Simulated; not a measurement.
# Gd2CuN4, PBE: a self-consistent calculation at fixed positions

Program: an electronic-structure code (development build), plane waves with its own PAW datasets. The cell is a known structure type with other elements put in, then strained and with its atoms displaced. It was generated, and needn't be a real material.

## Input

Lengths are in Å, energies in eV and positions fractional. Keys for the starting density, mixing and convergence are left out.

```yaml
crystal:
  lattice:
    - [0.059403, 4.097746, 0.014888]
    - [4.061207, 0.059403, -0.022015]
    - [2.093695, 2.055994, -5.820972]
  atoms:
    - { symbol: Gd, position: [0.361367, 0.367813, 0.316822] }
    - { symbol: Gd, position: [0.624825, 0.69119, 0.695468] }
    - { symbol: Cu, position: [0.004865, 0.996877, 0.017605] }
    - { symbol: "N", position: [0.701278, 0.241181, 0.507208] }
    - { symbol: "N", position: [0.25633, 0.734603, 0.505603] }
    - { symbol: "N", position: [0.519105, 0.010367, 0.980126] }
    - { symbol: "N", position: [0.001692, 0.48696, 0.015534] }
kpoints:
  mp_grid: { grid: [5, 5, 3], shift: [0.0, 0.0, 0.5] }
magnetization:
  spin_polarized: false
scf:
  occupations: { method: fermi_dirac }
  lower_state_search: "off"
hamiltonian:
  pseudopotentials: { kind: paw }
  xc: pbe
basis:
  ecutwfc: 420
```

## Result

- Free energy: -26812.7408 eV per cell, -3830.3915 eV per atom (its zero depends on the PAW datasets)
- Energy extrapolated to zero smearing: -26812.1211 eV per cell
- Valence electrons: 75
- k-points at the start of the run: 38
- Spin: not polarised

Electrons near each atom are the smooth valence density's integral over a sphere (radii in Å: Gd 1.40, Cu 1.40, N 1.02). The spheres may overlap, only waves up to 11 Å⁻¹ are summed, and the values aren't ionic charges.

| Atom | Electrons |
|---|---|
| Gd 1 | 16.06 |
| Gd 2 | 16.03 |
| Cu 3 | 18.76 |
| N 4 | 4.76 |
| N 5 | 4.72 |
| N 6 | 4.57 |
| N 7 | 4.58 |

Long-wave Fourier components of the smooth valence density, as its integral over the cell times exp(-iG·r), in electrons:

| h k l | d, Å | Re | Im |
|---|---|---|---|
| 0 0 1 | 5.817 | 5.95 | -1.00 |
| 1 0 0 | 3.873 | -2.57 | -0.99 |
| 1 0 1 | 3.854 | 6.20 | -2.61 |
| 0 1 1 | 3.847 | 1.45 | 2.17 |
| 0 1 0 | 3.820 | 2.71 | 2.16 |
| 1 1 1 | 2.926 | 21.1 | -6.28 |
| 0 0 2 | 2.909 | 12.3 | -2.34 |
| 1 -1 0 | 2.842 | 20.3 | 3.89 |
| 1 0 -1 | 2.827 | 33.8 | 3.92 |
| 0 1 2 | 2.820 | 32.1 | -6.86 |
| 1 0 2 | 2.805 | 32.2 | -5.29 |
| 0 1 -1 | 2.788 | 33.1 | -2.18 |
| 1 1 2 | 2.617 | 4.71 | -0.26 |
| 1 1 0 | 2.612 | 8.58 | 2.14 |

This state isn't known to be the ground state.
